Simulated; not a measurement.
# Cu2Te4Ga2, PBE: a self-consistent calculation at fixed positions

Program: an electronic-structure code (development build), plane waves with its own PAW datasets. The cell is strained, with displaced atoms. It was generated, and needn't be a real material.

## Input

Lengths are in Å, energies in eV and positions fractional. Keys for the starting density, mixing and convergence are left out.

```yaml
crystal:
  lattice:
    - [0.000105, 6.085698, 0.000129]
    - [6.088457, 0.000105, 0.002293]
    - [3.042003, 3.042773, -6.043696]
  atoms:
    - { symbol: Cu, position: [0.057491, 0.969913, 0.993272] }
    - { symbol: Cu, position: [0.75957, 0.290111, 0.453212] }
    - { symbol: Te, position: [0.33853, 0.271742, 0.803932] }
    - { symbol: Te, position: [0.687789, 0.137374, 0.22698] }
    - { symbol: Te, position: [0.884473, 0.865626, 0.747695] }
    - { symbol: Te, position: [0.132098, 0.649697, 0.242325] }
    - { symbol: Ga, position: [0.529675, 0.535441, 0.030944] }
    - { symbol: Ga, position: [0.344513, 0.737601, 0.48058] }
kpoints:
  mp_grid: { grid: [4, 4, 3], shift: [0.0, 0.0, 0.5] }
magnetization:
  spin_polarized: false
scf:
  occupations: { method: fermi_dirac }
  lower_state_search: "off"
hamiltonian:
  pseudopotentials: { kind: paw }
  xc: pbe
basis:
  ecutwfc: 420
```

## Result

- Free energy: -48735.1839 eV per cell, -6091.8980 eV per atom (its zero depends on the PAW datasets)
- Energy extrapolated to zero smearing: -48735.1744 eV per cell
- Valence electrons: 128
- k-points at the start of the run: 26
- Spin: not polarised

Electrons near each atom are the smooth valence density's integral over a sphere (radii in Å: Cu 1.40, Te 1.40, Ga 1.40). The spheres may overlap, only waves up to 11 Å⁻¹ are summed, and the values aren't ionic charges.

| Atom | Electrons |
|---|---|
| Cu 1 | 19.31 |
| Cu 2 | 18.49 |
| Te 3 | 14.42 |
| Te 4 | 14.22 |
| Te 5 | 14.15 |
| Te 6 | 14.31 |
| Ga 7 | 12.02 |
| Ga 8 | 11.80 |

Long-wave Fourier components of the smooth valence density, as the integral over the cell of the density times exp(-iG·r), in electrons:

| h k l | d, Å | Re | Im |
|---|---|---|---|
| 0 0 1 | 6.045 | 7.61 | -8.47 |
| 0 1 0 | 5.439 | 8.60 | -2.44 |
| 0 1 1 | 5.436 | 11.4 | 15.7 |
| 1 0 0 | 5.436 | 6.65 | 3.92 |
| 1 0 1 | 5.436 | 16.5 | -11.3 |
| 1 1 1 | 4.304 | -0.35 | -15.8 |
| 1 -1 0 | 4.304 | -0.31 | -8.73 |
| 1 1 0 | 3.507 | 46.2 | 21.2 |
| 1 -1 1 | 3.507 | 53.8 | 32.3 |
| 1 -1 -1 | 3.505 | 38.3 | -56.2 |
| 1 1 2 | 3.505 | 46.0 | -48.6 |
| 0 1 -1 | 3.362 | 10.7 | -3.10 |
| 1 0 -1 | 3.360 | 0.16 | -14.7 |
| 1 0 2 | 3.360 | -3.31 | 0.51 |

This state isn't known to be the ground state.
